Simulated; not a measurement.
# YPd2Ge2, r2SCAN: a self-consistent calculation at fixed positions

Program: an electronic-structure code (development build), plane waves with its own PAW datasets. The cell is a known structure type with other elements put in, at an estimated volume. It was generated, and needn't be a real material.

## Input

Lengths are in Å, energies in eV and positions fractional. Keys for the starting density, mixing and convergence are left out.

```yaml
crystal:
  lattice:
    - [0.0, 4.316482, 0.0]
    - [4.316482, 0.0, 0.0]
    - [2.158241, 2.158241, -4.977148]
  atoms:
    - { symbol: "Y", position: [0.0, 0.0, 0.0] }
    - { symbol: Pd, position: [0.75, 0.25, 0.5] }
    - { symbol: Pd, position: [0.25, 0.75, 0.5] }
    - { symbol: Ge, position: [0.375, 0.375, 0.25] }
    - { symbol: Ge, position: [0.625, 0.625, 0.75] }
kpoints:
  mp_grid: { grid: [5, 5, 4], shift: [0.0, 0.0, 0.0] }
magnetization:
  spin_polarized: false
scf:
  occupations: { method: fermi_dirac, width: 0.0117 }
  lower_state_search: "off"
hamiltonian:
  pseudopotentials: { kind: paw }
  xc: r2scan
basis:
  ecutwfc: 500
```

## Result

- Free energy: -26441.1911 eV per cell, -5288.2382 eV per atom (its zero depends on the PAW datasets)
- Energy extrapolated to zero smearing: -26441.1906 eV per cell
- Valence electrons: 75
- k-points at the start of the run: 33
- Spin: not polarised

Electrons near each atom are the smooth valence density's integral over a sphere (radii in Å: Y 1.40, Pd 1.40, Ge 1.40). The spheres may overlap, only waves up to 11 Å⁻¹ are summed, and the values aren't ionic charges.

| Atom | Electrons |
|---|---|
| Y 1 | 8.69 |
| Pd 2 | 17.56 |
| Pd 3 | 17.56 |
| Ge 4 | 13.26 |
| Ge 5 | 13.26 |

Long-wave Fourier components of the smooth valence density, as its integral over the cell times exp(-iG·r), in electrons:

| h k l | d, Å | Re | Im |
|---|---|---|---|
| 0 0 1 | 4.977 | -22.5 | 0.00 |
| 0 1 0 | 3.960 | -8.91 | 0.00 |
| 0 1 1 | 3.960 | -8.92 | 0.00 |
| 1 0 0 | 3.960 | -8.91 | 0.00 |
| 1 0 1 | 3.960 | -8.92 | 0.00 |
| 1 1 1 | 3.052 | 1.07 | 0.00 |
| 1 -1 0 | 3.052 | 1.07 | 0.00 |
| 0 1 2 | 2.631 | 17.0 | 0.00 |
| 0 1 -1 | 2.631 | 17.0 | 0.00 |
| 1 0 2 | 2.631 | 17.0 | 0.00 |
| 1 0 -1 | 2.631 | 17.0 | 0.00 |
| 1 1 0 | 2.602 | 24.9 | 0.00 |
| 1 1 2 | 2.602 | 24.9 | 0.00 |
| 1 -1 1 | 2.602 | 24.9 | 0.00 |

This state isn't known to be the ground state.
